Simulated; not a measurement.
# P2Cd2K4, HSE06: a self-consistent calculation at fixed positions

Program: an electronic-structure code (development build), plane waves with its own PAW datasets. The cell is a known structure type with other elements put in, at an estimated volume. It was generated, and needn't be a real material.

## Input

Lengths are in Å, energies in eV and positions fractional. Keys for the starting density, mixing and convergence are left out.

```yaml
crystal:
  lattice:
    - [5.037338, 3.949585, 0.0]
    - [5.037338, -3.949585, 0.0]
    - [0.0, 0.0, -6.123037]
  atoms:
    - { symbol: P, position: [0.24794, 0.75206, 0.75] }
    - { symbol: P, position: [0.75206, 0.24794, 0.25] }
    - { symbol: Cd, position: [0.5, 0.5, 0.0] }
    - { symbol: Cd, position: [0.5, 0.5, 0.5] }
    - { symbol: K, position: [0.69043, 0.96835, 0.75] }
    - { symbol: K, position: [0.30957, 0.03165, 0.25] }
    - { symbol: K, position: [0.96835, 0.69043, 0.25] }
    - { symbol: K, position: [0.03165, 0.30957, 0.75] }
kpoints:
  mp_grid: { grid: [2, 2, 2], shift: [0, 0, 0] }
magnetization:
  spin_polarized: false
scf:
  occupations: { method: fermi_dirac }
hamiltonian:
  pseudopotentials: { kind: paw }
  xc: hse06
total_charge: 1
basis:
  ecutwfc: 420
```

## Result

The hybrid ran on the mesh above. Its free energy and density were then corrected to a 3×3×3 mesh, by adding the change that a PBE run showed between the two meshes.

- Free energy: -24191.6466 eV per cell, -3023.9558 eV per atom (its zero depends on the PAW datasets)
- Valence electrons: 85
- k-points at the start of the run: 6
- Spin: not polarised

Electrons near each atom are the smooth valence density's integral over a sphere (radii in Å: P 1.39, Cd 1.40, K 1.40). The spheres may overlap, only waves up to 11 Å⁻¹ are summed, and the values aren't ionic charges.

| Atom | Electrons |
|---|---|
| P 1 | 4.32 |
| P 2 | 4.32 |
| Cd 3 | 18.79 |
| Cd 4 | 18.79 |
| K 5 | 7.82 |
| K 6 | 7.82 |
| K 7 | 7.82 |
| K 8 | 7.82 |

Long-wave Fourier components of the smooth valence density, as its integral over the cell times exp(-iG·r), in electrons:

| h k l | d, Å | Re | Im |
|---|---|---|---|
| 0 1 0 | 6.216 | -26.6 | 0.00 |
| 1 0 0 | 6.216 | -26.6 | 0.00 |
| 1 1 0 | 5.037 | 26.6 | 0.00 |
| 0 1 1 | 4.362 | 3.06 | 0.00 |
| 0 1 -1 | 4.362 | -3.06 | 0.00 |
| 1 0 1 | 4.362 | -3.06 | 0.00 |
| 1 0 -1 | 4.362 | 3.06 | 0.00 |
| 1 -1 0 | 3.950 | 20.8 | 0.00 |
| 1 -1 1 | 3.319 | -21.5 | 0.00 |
| 1 -1 -1 | 3.319 | 21.5 | 0.00 |
| 0 2 0 | 3.108 | 25.8 | 0.00 |
| 2 0 0 | 3.108 | 25.8 | 0.00 |
| 1 2 0 | 3.091 | -40.8 | 0.00 |
| 2 1 0 | 3.091 | -40.8 | 0.00 |

This state isn't known to be the ground state.
